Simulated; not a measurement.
# F2CuRb, a composed functional: a self-consistent calculation at fixed positions

Program: an electronic-structure code (development build), plane waves with its own PAW datasets. The cell is a known structure type with other elements put in, at an estimated volume. It was generated, and needn't be a real material.

## Input

Lengths are in Å, energies in eV and positions fractional. Keys for the starting density, mixing and convergence are left out.

```yaml
crystal:
  lattice:
    - [4.61679201, 0.0, 0.0]
    - [0.0, 4.61679201, 0.0]
    - [0.0, 0.0, 5.08952372]
  atoms:
    - { symbol: F, position: [0.0, 0.0, 0.378] }
    - { symbol: F, position: [0.0, 0.0, 0.622] }
    - { symbol: Cu, position: [0.0, 0.0, 0.0], spin: 1.0 }
    - { symbol: Rb, position: [0.5, 0.5, 0.5] }
kpoints:
  mp_grid: { grid: [4, 4, 4], shift: [0, 0, 0] }
magnetization:
  spin_polarized: true
scf:
  occupations: { method: fermi_dirac }
hamiltonian:
  pseudopotentials: { kind: paw }
  xc:
    exchange: pbe
    correlation: pbe
    exx: { coeff: 0.485, omega: 0.15 }
basis:
  ecutwfc: 420
```

## Result

- Free energy: -11502.3567 eV per cell, -2875.5892 eV per atom (its zero depends on the PAW datasets)
- Energy extrapolated to zero smearing: -11502.3474 eV per cell
- Valence electrons: 42
- k-points at the start of the run: 18
- Spin: collinear, with every site's spin moment under 0.01 μB

Electrons near each atom are the smooth valence density's integral over a sphere (radii in Å: F 0.96, Cu 1.40, Rb 1.40). The spheres may overlap, only waves up to 11 Å⁻¹ are summed, and the values aren't ionic charges.

| Atom | Electrons |
|---|---|
| F 1 | 7.21 |
| F 2 | 7.21 |
| Cu 3 | 18.57 |
| Rb 4 | 7.46 |

Long-wave Fourier components of the smooth valence density, as its integral over the cell times exp(-iG·r), in electrons:

| h k l | d, Å | Re | Im |
|---|---|---|---|
| 0 0 1 | 5.090 | 1.91 | 0.00 |
| 0 1 0 | 4.617 | 23.1 | 0.00 |
| 1 0 0 | 4.617 | 23.1 | 0.00 |
| 0 1 1 | 3.420 | 12.2 | 0.00 |
| 0 1 -1 | 3.420 | 12.2 | 0.00 |
| 1 0 1 | 3.420 | 12.2 | 0.00 |
| 1 0 -1 | 3.420 | 12.2 | 0.00 |
| 1 1 0 | 3.265 | 30.9 | 0.00 |
| 1 -1 0 | 3.265 | 30.9 | 0.00 |
| 1 1 1 | 2.748 | 3.09 | 0.00 |
| 1 1 -1 | 2.748 | 3.09 | 0.00 |
| 1 -1 1 | 2.748 | 3.09 | 0.00 |
| 1 -1 -1 | 2.748 | 3.09 | 0.00 |
| 0 0 2 | 2.545 | 17.0 | 0.00 |

This state isn't known to be the ground state.
